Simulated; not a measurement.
# Zn2Fe4O8, PBE +U: a self-consistent calculation at fixed positions

Program: an electronic-structure code (development build), plane waves with its own PAW datasets. The cell is strained, with displaced atoms. It was generated, and needn't be a real material.

## Input

Lengths are in Å, energies in eV and positions fractional. Keys for the starting density, mixing and convergence are left out.

```yaml
crystal:
  lattice:
    - [-0.025134, 4.141047, 4.178871]
    - [4.171261, -0.106166, 4.259903]
    - [4.215291, 4.266108, -0.150196]
  atoms:
    - { symbol: Zn, position: [0.11239, 0.118849, 0.171201] }
    - { symbol: Zn, position: [0.888528, 0.820191, 0.894677] }
    - { symbol: Fe, position: [0.456763, 0.464595, 0.571523], spin: 4.0 }
    - { symbol: Fe, position: [0.917797, 0.531261, 0.549277], spin: -4.0 }
    - { symbol: Fe, position: [0.485176, 0.510777, 0.038492], spin: 4.0 }
    - { symbol: Fe, position: [0.513066, 0.025624, 0.465787], spin: -4.0 }
    - { symbol: O, position: [0.264334, 0.262292, 0.243491] }
    - { symbol: O, position: [0.331673, 0.733365, 0.733432] }
    - { symbol: O, position: [0.260828, 0.275051, 0.738448] }
    - { symbol: O, position: [0.726174, 0.268299, 0.707195] }
    - { symbol: O, position: [0.69981, 0.239938, 0.295792] }
    - { symbol: O, position: [0.682481, 0.790702, 0.721865] }
    - { symbol: O, position: [0.218561, 0.758087, 0.246803] }
    - { symbol: O, position: [0.706902, 0.725986, 0.324809] }
kpoints:
  mp_grid: { grid: [4, 4, 4], shift: [0.5, 0.5, 0.0] }
magnetization:
  spin_polarized: true
scf:
  occupations: { method: gaussian, width: 0.0322 }
hamiltonian:
  pseudopotentials: { kind: paw }
  xc: pbe
  hubbard:
    projectors: all-electron-ortho-atomic
    sites: [{ species: Fe, l: d, u_eff: 4.29 }]
basis:
  ecutwfc: 420
```

## Result

- Free energy: -29085.3339 eV per cell, -2077.5239 eV per atom (its zero depends on the PAW datasets)
- Energy extrapolated to zero smearing: -29085.3339 eV per cell
- Valence electrons: 136
- k-points at the start of the run: 32
- Spin: collinear
- Total spin moment of the cell: about 0.0 μB

Electrons near each atom are the smooth valence density's integral over a sphere (radii in Å: Zn 1.40, Fe 1.40, O 0.95). The spheres may overlap, only waves up to 11 Å⁻¹ are summed, and the values aren't ionic charges. The spin moments are the program's own, from other spheres that don't overlap.

| Atom | Electrons | Spin moment, μB |
|---|---|---|
| Zn 1 | 12.22 | 0.01 |
| Zn 2 | 11.11 | -0.01 |
| Fe 3 | 17.07 | 3.38 |
| Fe 4 | 15.94 | -3.66 |
| Fe 5 | 15.62 | 3.76 |
| Fe 6 | 16.68 | -3.56 |
| O 7 | 5.75 | -0.02 |
| O 8 | 5.72 | 0.17 |
| O 9 | 5.80 | 0.07 |
| O 10 | 5.73 | 0.05 |
| O 11 | 5.83 | 0.00 |
| O 12 | 5.80 | -0.15 |
| O 13 | 5.70 | 0.15 |
| O 14 | 5.75 | -0.23 |

Long-wave Fourier components of the smooth valence density, as the integral over the cell of the density times exp(-iG·r), in electrons:

| h k l | d, Å | Re | Im |
|---|---|---|---|
| 0 0 1 | 5.030 | -19.6 | 1.66 |
| 0 1 0 | 4.961 | -16.2 | 0.51 |
| 1 0 0 | 4.840 | -21.5 | 2.55 |
| 1 1 1 | 4.802 | 13.7 | -3.43 |
| 1 1 0 | 4.289 | -1.93 | 5.14 |
| 1 0 1 | 4.252 | 1.06 | -10.4 |
| 0 1 1 | 4.205 | -5.81 | -6.64 |
| 0 1 -1 | 3.105 | 14.7 | 16.7 |
| 1 0 -1 | 3.027 | 19.8 | -6.11 |
| 1 1 2 | 2.996 | -17.4 | -6.72 |
| 1 -1 0 | 2.984 | 18.8 | -6.09 |
| 1 2 1 | 2.979 | -15.4 | 5.23 |
| 2 1 1 | 2.941 | -20.6 | 9.05 |
| 1 1 -1 | 2.632 | 29.4 | 1.30 |

This state isn't known to be the ground state.
